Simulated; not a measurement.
# Os4Ge2, r2SCAN with spin-orbit coupling: a self-consistent calculation at fixed positions

Program: an electronic-structure code (development build), plane waves with its own PAW datasets. The cell is a known structure type with other elements put in, at an estimated volume. It was generated, and needn't be a real material.

## Input

Lengths are in Å, energies in eV and positions fractional. Keys for the starting density, mixing and convergence are left out.

```yaml
crystal:
  lattice:
    - [0.0, 3.592494, 3.592494]
    - [3.592494, 0.0, 3.592494]
    - [3.592494, 3.592494, 0.0]
  atoms:
    - { symbol: Os, position: [0.625, 0.625, 0.625], spin: 2, spin_axis: [0.70711, 0.70711, 0.0] }
    - { symbol: Os, position: [0.125, 0.625, 0.625], spin: -2, spin_axis: [0.70711, 0.70711, 0.0] }
    - { symbol: Os, position: [0.625, 0.625, 0.125], spin: 2, spin_axis: [0.70711, 0.70711, 0.0] }
    - { symbol: Os, position: [0.625, 0.125, 0.625], spin: -2, spin_axis: [0.70711, 0.70711, 0.0] }
    - { symbol: Ge, position: [0.0, 0.0, 0.0] }
    - { symbol: Ge, position: [0.25, 0.25, 0.25] }
kpoints:
  mp_grid: { grid: [4, 4, 4], shift: [0.0, 0.0, 0.0] }
magnetization:
  noncollinear: true
  spin_orbit: true
scf:
  occupations: { method: fermi_dirac }
hamiltonian:
  pseudopotentials: { kind: paw_fr }
  xc: r2scan
basis:
  ecutwfc: 500
```

## Result

- Free energy: -54085.9159 eV per cell, -9014.3193 eV per atom (its zero depends on the PAW datasets)
- Energy extrapolated to zero smearing: -54085.7963 eV per cell
- Valence electrons: 92
- k-points at the start of the run: 18
- Spin: spinor wavefunctions, with every site's spin moment under 0.01 μB

Electrons near each atom are the smooth valence density's integral over a sphere (radii in Å: Os 1.40, Ge 1.40). The spheres may overlap, only waves up to 11 Å⁻¹ are summed, and the values aren't ionic charges.

| Atom | Electrons |
|---|---|
| Os 1 | 15.27 |
| Os 2 | 15.27 |
| Os 3 | 15.27 |
| Os 4 | 15.27 |
| Ge 5 | 12.83 |
| Ge 6 | 12.83 |

Long-wave Fourier components of the smooth valence density, as its integral over the cell times exp(-iG·r), in electrons:

| h k l | d, Å | Re | Im |
|---|---|---|---|
| 0 1 0 | 4.148 | -5.37 | 5.37 |
| 1 0 0 | 4.148 | -5.37 | 5.37 |
| 0 0 1 | 4.148 | -5.37 | 5.37 |
| 1 1 1 | 4.148 | -5.37 | -5.37 |
| 1 1 2 | 2.540 | 17.3 | 0.00 |
| 1 2 1 | 2.540 | 17.3 | 0.00 |
| 1 -1 0 | 2.540 | 17.3 | 0.00 |
| 2 1 1 | 2.540 | 17.3 | 0.00 |
| 0 1 -1 | 2.540 | 17.3 | 0.00 |
| 1 0 -1 | 2.540 | 17.3 | 0.00 |
| 0 2 1 | 2.166 | 16.1 | 16.1 |
| 2 0 1 | 2.166 | 16.1 | 16.1 |
| 0 1 2 | 2.166 | 16.1 | 16.1 |
| 1 0 2 | 2.166 | 16.1 | 16.1 |

This state isn't known to be the ground state.
